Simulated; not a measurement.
# Re8Pt2, a composed functional: a self-consistent calculation at fixed positions

Program: an electronic-structure code (development build), plane waves with its own PAW datasets. The cell is a known structure type with other elements put in, at an estimated volume. It was generated, and needn't be a real material.

## Input

Lengths are in Å, energies in eV and positions fractional. Keys for the starting density, mixing and convergence are left out.

```yaml
crystal:
  lattice:
    - [5.28520838, 0.0, 0.0]
    - [0.0, 5.28520838, 0.0]
    - [0.0, 0.0, 4.74114284]
  atoms:
    - { symbol: Re, position: [0.175, 0.675, 0.255] }
    - { symbol: Re, position: [0.325, 0.175, 0.255] }
    - { symbol: Re, position: [0.825, 0.325, 0.255] }
    - { symbol: Re, position: [0.675, 0.825, 0.255] }
    - { symbol: Re, position: [0.175, 0.325, 0.745] }
    - { symbol: Re, position: [0.325, 0.825, 0.745] }
    - { symbol: Re, position: [0.825, 0.675, 0.745] }
    - { symbol: Re, position: [0.675, 0.175, 0.745] }
    - { symbol: Pt, position: [0.0, 0.0, 0.0] }
    - { symbol: Pt, position: [0.5, 0.5, 0.0] }
kpoints:
  mp_grid: { grid: [4, 4, 4], shift: [0.5, 0.5, 0.5] }
magnetization:
  spin_polarized: false
scf:
  occupations: { method: fermi_dirac }
  lower_state_search: "off"
hamiltonian:
  pseudopotentials: { kind: paw }
  xc: { exchange: { pbe: 0.6, b88: 0.4 }, correlation: pbesol }
basis:
  ecutwfc: 420
```

## Result

- Free energy: -112273.2569 eV per cell, -11227.3257 eV per atom (its zero depends on the PAW datasets)
- Energy extrapolated to zero smearing: -112273.1380 eV per cell
- Valence electrons: 156
- k-points at the start of the run: 6
- Spin: not polarised

Electrons near each atom are the smooth valence density's integral over a sphere (radii in Å: Re 1.40, Pt 1.40). The spheres may overlap, only waves up to 11 Å⁻¹ are summed, and the values aren't ionic charges.

| Atom | Electrons |
|---|---|
| Re 1 | 14.57 |
| Re 2 | 14.57 |
| Re 3 | 14.57 |
| Re 4 | 14.57 |
| Re 5 | 14.57 |
| Re 6 | 14.57 |
| Re 7 | 14.57 |
| Re 8 | 14.57 |
| Pt 9 | 19.31 |
| Pt 10 | 19.31 |

Long-wave Fourier components of the smooth valence density, as its integral over the cell times exp(-iG·r), in electrons:

| h k l | d, Å | Re | Im |
|---|---|---|---|
| 0 0 1 | 4.741 | 25.9 | 0.00 |
| 1 1 0 | 3.737 | 9.05 | 0.00 |
| 1 -1 0 | 3.737 | 9.05 | 0.00 |
| 1 1 1 | 2.935 | 21.6 | 0.00 |
| 1 1 -1 | 2.935 | 21.6 | 0.00 |
| 1 -1 1 | 2.935 | 21.6 | 0.00 |
| 1 -1 -1 | 2.935 | 21.6 | 0.00 |
| 0 2 0 | 2.643 | -14.6 | 0.00 |
| 2 0 0 | 2.643 | -14.6 | 0.00 |
| 0 0 2 | 2.371 | -32.2 | 0.00 |
| 0 2 1 | 2.308 | 16.7 | 0.00 |
| 0 2 -1 | 2.308 | 16.7 | 0.00 |
| 2 0 1 | 2.308 | 16.7 | 0.00 |
| 2 0 -1 | 2.308 | 16.7 | 0.00 |

This state isn't known to be the ground state.
